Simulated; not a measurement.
# GeBaGaH, PBE: a self-consistent calculation at fixed positions

Program: an electronic-structure code (development build), plane waves with its own PAW datasets. The cell is strained, with displaced atoms. It was generated, and needn't be a real material.

## Input

Lengths are in Å, energies in eV and positions fractional. Keys for the starting density, mixing and convergence are left out.

```yaml
crystal:
  lattice:
    - [2.129608, 3.754569, -0.106307]
    - [-2.175123, 3.780847, -0.11661]
    - [0.012336, -0.154092, 5.194168]
  atoms:
    - { symbol: Ge, position: [0.324041, 0.289198, 0.452736] }
    - { symbol: Ba, position: [0.050632, 0.001497, 0.00397] }
    - { symbol: Ga, position: [0.663716, 0.724197, 0.543633] }
    - { symbol: H, position: [0.650153, 0.664139, 0.877201] }
kpoints:
  mp_grid: { grid: [5, 5, 4], shift: [0.5, 0.0, 0.5] }
magnetization:
  spin_polarized: false
scf:
  occupations: { method: fermi_dirac }
  lower_state_search: "off"
hamiltonian:
  pseudopotentials: { kind: paw }
  xc: pbe
basis:
  ecutwfc: 420
```

## Result

- Free energy: -14044.5526 eV per cell, -3511.1381 eV per atom (its zero depends on the PAW datasets)
- Energy extrapolated to zero smearing: -14044.5484 eV per cell
- Valence electrons: 38
- k-points at the start of the run: 50
- Spin: not polarised

Electrons near each atom are the smooth valence density's integral over a sphere (radii in Å: Ge 1.40, Ba 1.40, Ga 1.40, H 0.66). The spheres may overlap, only waves up to 11 Å⁻¹ are summed, and the values aren't ionic charges.

| Atom | Electrons |
|---|---|
| Ge 1 | 13.12 |
| Ba 2 | 7.43 |
| Ga 3 | 12.24 |
| H 4 | 0.68 |

Long-wave Fourier components of the smooth valence density, as its integral over the cell times exp(-iG·r), in electrons:

| h k l | d, Å | Re | Im |
|---|---|---|---|
| 0 0 1 | 5.187 | -15.2 | -0.06 |
| 1 1 0 | 3.763 | -11.7 | -1.74 |
| 0 1 0 | 3.756 | 0.09 | 0.01 |
| 1 0 0 | 3.717 | -6.07 | -1.94 |
| 1 1 -1 | 3.135 | 13.3 | -2.13 |
| 0 1 -1 | 3.091 | 12.8 | 0.88 |
| 1 0 -1 | 3.059 | 17.0 | 0.53 |
| 0 1 1 | 2.995 | 1.15 | 0.77 |
| 1 0 1 | 2.986 | 6.45 | -0.17 |
| 1 1 1 | 2.963 | 20.4 | -1.91 |
| 0 0 2 | 2.594 | 16.8 | 1.15 |
| 1 1 -2 | 2.197 | -3.45 | 0.22 |
| 1 2 0 | 2.179 | 13.8 | -0.71 |
| 0 1 -2 | 2.168 | -8.59 | 0.86 |

This state isn't known to be the ground state.
